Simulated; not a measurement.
# B2Co3Hf, r2SCAN: a self-consistent calculation at fixed positions

Program: an electronic-structure code (development build), plane waves with its own PAW datasets. The cell matches entry 1511014 of the Crystallography Open Database, at 1.017 times its volume per atom.

## Input

Lengths are in Å, energies in eV and positions fractional. Keys for the starting density, mixing and convergence are left out.

```yaml
crystal:
  lattice:
    - [2.43328, 4.214561, 0.0]
    - [-2.43328, 4.214561, 0.0]
    - [0.0, 0.0, 3.05266]
  atoms:
    - { symbol: B, position: [0.3333, 0.3334, 0.0] }
    - { symbol: B, position: [0.6666, 0.6667, 0.0] }
    - { symbol: Co, position: [0.5, 0.5, 0.5] }
    - { symbol: Co, position: [0.5, 0.0, 0.5] }
    - { symbol: Co, position: [0.0, 0.5, 0.5] }
    - { symbol: Hf, position: [0.0, 0.0, 0.0] }
kpoints:
  mp_grid: { grid: [4, 4, 6], shift: [0.0, 0.0, 0.0] }
magnetization:
  spin_polarized: false
scf:
  occupations: { method: fermi_dirac }
  lower_state_search: "off"
hamiltonian:
  pseudopotentials: { kind: paw }
  xc: r2scan
basis:
  ecutwfc: 500
```

## Result

- Free energy: -31443.7315 eV per cell, -5240.6219 eV per atom (its zero depends on the PAW datasets)
- Energy extrapolated to zero smearing: -31443.6937 eV per cell
- Valence electrons: 83
- k-points at the start of the run: 28
- Spin: not polarised

Electrons near each atom are the smooth valence density's integral over a sphere (radii in Å: B 1.15, Co 1.39, Hf 1.40). The spheres may overlap, only waves up to 11 Å⁻¹ are summed, and the values aren't ionic charges.

| Atom | Electrons |
|---|---|
| B 1 | 3.11 |
| B 2 | 3.11 |
| Co 3 | 17.59 |
| Co 4 | 17.59 |
| Co 5 | 17.59 |
| Hf 6 | 23.81 |

Long-wave Fourier components of the smooth valence density, as its integral over the cell times exp(-iG·r), in electrons:

| h k l | d, Å | Re | Im |
|---|---|---|---|
| 0 1 0 | 4.215 | 4.25 | 0.00 |
| 1 0 0 | 4.215 | 4.25 | 0.00 |
| 1 1 0 | 4.215 | 4.25 | 0.00 |
| 0 0 1 | 3.053 | -17.9 | 0.00 |
| 0 1 1 | 2.472 | 25.3 | 0.00 |
| 0 1 -1 | 2.472 | 25.3 | 0.00 |
| 1 0 1 | 2.472 | 25.3 | 0.00 |
| 1 0 -1 | 2.472 | 25.3 | 0.00 |
| 1 1 1 | 2.472 | 25.3 | 0.00 |
| 1 1 -1 | 2.472 | 25.3 | 0.00 |
| 1 -1 0 | 2.433 | 5.37 | 0.00 |
| 1 2 0 | 2.433 | 5.37 | 0.00 |
| 2 1 0 | 2.433 | 5.37 | 0.00 |
| 0 2 0 | 2.107 | 42.1 | 0.00 |

This state isn't known to be the ground state.
